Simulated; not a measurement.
# Sr2Cr2F8, r2SCAN: a self-consistent calculation at fixed positions

Program: an electronic-structure code (development build), plane waves with its own PAW datasets. The cell is a known structure type with other elements put in, at an estimated volume. It was generated, and needn't be a real material.

## Input

Lengths are in Å, energies in eV and positions fractional. Keys for the starting density, mixing and convergence are left out.

```yaml
crystal:
  lattice:
    - [4.07733242, 0.0, 0.0]
    - [2.03866621, -7.0670418, 0.0]
    - [0.0, 0.0, -5.67891456]
  atoms:
    - { symbol: Sr, position: [0.85239, 0.29522, 0.5391] }
    - { symbol: Sr, position: [0.14761, 0.70478, 0.0391] }
    - { symbol: Cr, position: [0.41293, 0.17414, 0.0] }
    - { symbol: Cr, position: [0.58707, 0.82586, 0.5] }
    - { symbol: F, position: [0.3015, 0.397, 0.7991] }
    - { symbol: F, position: [0.6985, 0.603, 0.2991] }
    - { symbol: F, position: [0.3331, 0.3338, 0.2699] }
    - { symbol: F, position: [0.6669, 0.6662, 0.7699] }
    - { symbol: F, position: [0.4712, 0.0576, 0.6745] }
    - { symbol: F, position: [0.5288, 0.9424, 0.1745] }
    - { symbol: F, position: [0.9228, 0.1544, 0.9868] }
    - { symbol: F, position: [0.0772, 0.8456, 0.4868] }
kpoints:
  mp_grid: { grid: [5, 3, 3], shift: [0.0, 0.5, 0.0] }
magnetization:
  spin_polarized: false
scf:
  occupations: { method: fermi_dirac }
  lower_state_search: "off"
hamiltonian:
  pseudopotentials: { kind: paw }
  xc: r2scan
basis:
  ecutwfc: 500
```

## Result

- Free energy: -20365.9100 eV per cell, -1697.1592 eV per atom (its zero depends on the PAW datasets)
- Energy extrapolated to zero smearing: -20365.6190 eV per cell
- Valence electrons: 104
- k-points at the start of the run: 16
- Spin: not polarised

Electrons near each atom are the smooth valence density's integral over a sphere (radii in Å: Sr 1.40, Cr 1.40, F 0.96). The spheres may overlap, only waves up to 11 Å⁻¹ are summed, and the values aren't ionic charges.

| Atom | Electrons |
|---|---|
| Sr 1 | 7.94 |
| Sr 2 | 7.94 |
| Cr 3 | 14.05 |
| Cr 4 | 14.05 |
| F 5 | 6.78 |
| F 6 | 6.78 |
| F 7 | 6.78 |
| F 8 | 6.78 |
| F 9 | 6.80 |
| F 10 | 6.80 |
| F 11 | 6.76 |
| F 12 | 6.76 |

Long-wave Fourier components of the smooth valence density, as its integral over the cell times exp(-iG·r), in electrons:

| h k l | d, Å | Re | Im |
|---|---|---|---|
| 0 1 0 | 7.067 | 9.72 | 0.00 |
| 0 1 1 | 4.427 | 4.34 | -17.3 |
| 0 1 -1 | 4.427 | -4.34 | -17.3 |
| 1 0 0 | 3.918 | -22.5 | 0.00 |
| 1 1 0 | 3.918 | -22.5 | 0.00 |
| 0 2 0 | 3.534 | -19.2 | 0.00 |
| 1 0 1 | 3.225 | -0.07 | -13.8 |
| 1 0 -1 | 3.225 | 0.07 | -13.8 |
| 1 1 1 | 3.225 | 0.07 | 13.8 |
| 1 1 -1 | 3.225 | -0.07 | 13.8 |
| 1 2 0 | 3.083 | 4.62 | 0.00 |
| 1 -1 0 | 3.083 | 4.62 | 0.00 |
| 0 2 1 | 3.000 | 5.59 | -25.1 |
| 0 2 -1 | 3.000 | -5.59 | -25.1 |

This state isn't known to be the ground state.
